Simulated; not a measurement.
# Ni11S8, PBE: a self-consistent calculation at fixed positions

Program: an electronic-structure code (development build), plane waves with its own PAW datasets. The cell is a crystal's, with a point defect. It was generated, and needn't be a real material.

## Input

Lengths are in Å, energies in eV and positions fractional. Keys for the starting density, mixing and convergence are left out.

```yaml
crystal:
  lattice:
    - [8.171997, 0.057977, -0.114458]
    - [-0.088351, 4.029552, 3.980522]
    - [-0.086427, -4.112178, 4.001761]
  atoms:
    - { symbol: Ni, position: [0.989479, 0.50167, 0.242563], spin: 2.0 }
    - { symbol: Ni, position: [0.497916, 0.487727, 0.244985], spin: 2.0 }
    - { symbol: Ni, position: [0.494639, 0.028325, 0.753852], spin: 2.0 }
    - { symbol: Ni, position: [0.383075, 0.107141, 0.140153], spin: 2.0 }
    - { symbol: Ni, position: [0.376033, 0.597383, 0.612177], spin: 2.0 }
    - { symbol: Ni, position: [0.874804, 0.125881, 0.101426], spin: 2.0 }
    - { symbol: Ni, position: [0.865404, 0.643855, 0.621063], spin: 2.0 }
    - { symbol: Ni, position: [0.142845, 0.86091, 0.131956], spin: 2.0 }
    - { symbol: Ni, position: [0.127048, 0.378816, 0.637679], spin: 2.0 }
    - { symbol: Ni, position: [0.620461, 0.878971, 0.13073], spin: 2.0 }
    - { symbol: Ni, position: [0.627981, 0.38342, 0.625392], spin: 2.0 }
    - { symbol: S, position: [0.141667, 0.258677, 0.976916] }
    - { symbol: S, position: [0.109186, 0.76645, 0.497539] }
    - { symbol: S, position: [0.618918, 0.251552, 0.990589] }
    - { symbol: S, position: [0.633633, 0.744607, 0.508804] }
    - { symbol: S, position: [0.355011, 0.731318, 0.989601] }
    - { symbol: S, position: [0.373837, 0.264373, 0.499456] }
    - { symbol: S, position: [0.874514, 0.764636, 0.01469] }
    - { symbol: S, position: [0.875783, 0.231362, 0.52238] }
kpoints:
  mp_grid: { grid: [3, 3, 3], shift: [0.0, 0.0, 0.0] }
magnetization:
  spin_polarized: true
scf:
  occupations: { method: tetrahedron }
hamiltonian:
  pseudopotentials: { kind: paw }
  xc: pbe
total_charge: -1
basis:
  ecutwfc: 420
```

## Result

- Free energy: -71445.6960 eV per cell, -3760.2998 eV per atom (its zero depends on the PAW datasets)
- Valence electrons: 247
- k-points at the start of the run: 14
- Spin: collinear, with every site's spin moment under 0.01 μB

Electrons near each atom are the smooth valence density's integral over a sphere (radii in Å: Ni 1.38, S 1.32). The spheres may overlap, only waves up to 11 Å⁻¹ are summed, and the values aren't ionic charges.

| Atom | Electrons |
|---|---|
| Ni 1 | 18.00 |
| Ni 2 | 18.18 |
| Ni 3 | 18.18 |
| Ni 4 | 18.21 |
| Ni 5 | 18.33 |
| Ni 6 | 17.99 |
| Ni 7 | 18.12 |
| Ni 8 | 18.15 |
| Ni 9 | 18.15 |
| Ni 10 | 18.02 |
| Ni 11 | 18.28 |
| S 12 | 5.54 |
| S 13 | 5.55 |
| S 14 | 5.84 |
| S 15 | 5.77 |
| S 16 | 5.68 |
| S 17 | 6.00 |
| S 18 | 5.67 |
| S 19 | 5.40 |

Long-wave Fourier components of the smooth valence density, as its integral over the cell times exp(-iG·r), in electrons:

| h k l | d, Å | Re | Im |
|---|---|---|---|
| 1 0 0 | 8.168 | -19.8 | -0.20 |
| 0 0 1 | 5.735 | 0.95 | -15.3 |
| 0 1 0 | 5.662 | -17.5 | -2.02 |
| 1 0 -1 | 4.762 | 2.78 | 11.1 |
| 1 -1 0 | 4.700 | -14.0 | -5.25 |
| 1 0 1 | 4.628 | -0.37 | -12.2 |
| 1 1 0 | 4.608 | -14.9 | 6.65 |
| 2 0 0 | 4.084 | 40.9 | 3.75 |
| 0 1 -1 | 4.071 | 53.5 | 15.3 |
| 0 1 1 | 3.989 | 66.7 | -17.6 |
| 1 1 -1 | 3.652 | 3.94 | 11.1 |
| 1 -1 -1 | 3.636 | -7.17 | 9.38 |
| 1 -1 1 | 3.634 | -12.2 | -3.12 |
| 1 1 1 | 3.535 | -3.10 | -15.2 |

This state isn't known to be the ground state.
